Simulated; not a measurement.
# Cs2YCl6Na, a composed functional: a self-consistent calculation at fixed positions

Program: an electronic-structure code (development build), plane waves with its own PAW datasets. The cell is disordered. It was generated, and needn't be a real material.

## Input

Lengths are in Å, energies in eV and positions fractional. Keys for the starting density, mixing and convergence are left out.

```yaml
crystal:
  lattice:
    - [6.626698, 0.629715, -1.619548]
    - [0.956393, 7.408989, 0.312923]
    - [-1.157939, -0.312345, 7.412733]
  atoms:
    - { symbol: Cs, position: [0.398587, 0.435078, 0.30706] }
    - { symbol: Cs, position: [0.789135, 0.274576, 0.95726] }
    - { symbol: "Y", position: [0.145681, 0.90324, 0.496382] }
    - { symbol: Cl, position: [0.79206, 0.833373, 0.09669] }
    - { symbol: Cl, position: [0.07714, 0.323933, 0.532982] }
    - { symbol: Cl, position: [0.834454, 0.634206, 0.386383] }
    - { symbol: Cl, position: [0.906415, 0.653403, 0.789683] }
    - { symbol: Cl, position: [0.624232, 0.944955, 0.633477] }
    - { symbol: Cl, position: [0.270773, 0.546392, 0.762155] }
    - { symbol: Na, position: [0.357675, 0.943895, 0.117958] }
kpoints:
  mp_grid: { grid: [3, 3, 3], shift: [0.0, 0.5, 0.5] }
magnetization:
  spin_polarized: false
scf:
  occupations: { method: fermi_dirac }
  lower_state_search: "off"
hamiltonian:
  pseudopotentials: { kind: paw }
  xc:
    exchange: { pbe: { weight: 1.0, kappa: 1.021, mu: 0.2727 } }
    correlation: pbesol
basis:
  ecutwfc: 420
```

## Result

- Free energy: -23444.1407 eV per cell, -2344.4141 eV per atom (its zero depends on the PAW datasets)
- Energy extrapolated to zero smearing: -23444.0127 eV per cell
- Valence electrons: 80
- k-points at the start of the run: 14
- Spin: not polarised

Electrons near each atom are the smooth valence density's integral over a sphere (radii in Å: Cs 1.40, Y 1.40, Cl 1.28, Na 1.40). The spheres may overlap, only waves up to 11 Å⁻¹ are summed, and the values aren't ionic charges.

| Atom | Electrons |
|---|---|
| Cs 1 | 6.68 |
| Cs 2 | 6.69 |
| Y 3 | 8.56 |
| Cl 4 | 6.17 |
| Cl 5 | 6.19 |
| Cl 6 | 6.23 |
| Cl 7 | 6.19 |
| Cl 8 | 6.16 |
| Cl 9 | 6.21 |
| Na 10 | 8.14 |

Long-wave Fourier components of the smooth valence density, as its integral over the cell times exp(-iG·r), in electrons:

| h k l | d, Å | Re | Im |
|---|---|---|---|
| 0 1 0 | 7.302 | -0.06 | 12.0 |
| 0 0 1 | 6.911 | -6.54 | 0.23 |
| 1 0 0 | 6.172 | 6.44 | -0.56 |
| 1 0 -1 | 5.886 | -4.75 | 3.20 |
| 1 1 0 | 5.307 | -8.88 | 2.30 |
| 0 1 1 | 5.193 | 3.04 | -5.99 |
| 1 1 -1 | 4.955 | 9.04 | 1.16 |
| 0 1 -1 | 4.862 | 2.19 | 3.45 |
| 1 -1 0 | 4.284 | -2.66 | -3.14 |
| 1 -1 -1 | 4.284 | 1.25 | 8.13 |
| 1 0 1 | 3.907 | -8.79 | 13.0 |
| 1 1 1 | 3.723 | -4.42 | -1.21 |
| 1 0 -2 | 3.692 | 12.6 | -5.34 |
| 0 2 0 | 3.651 | 6.67 | 13.8 |

This state isn't known to be the ground state.
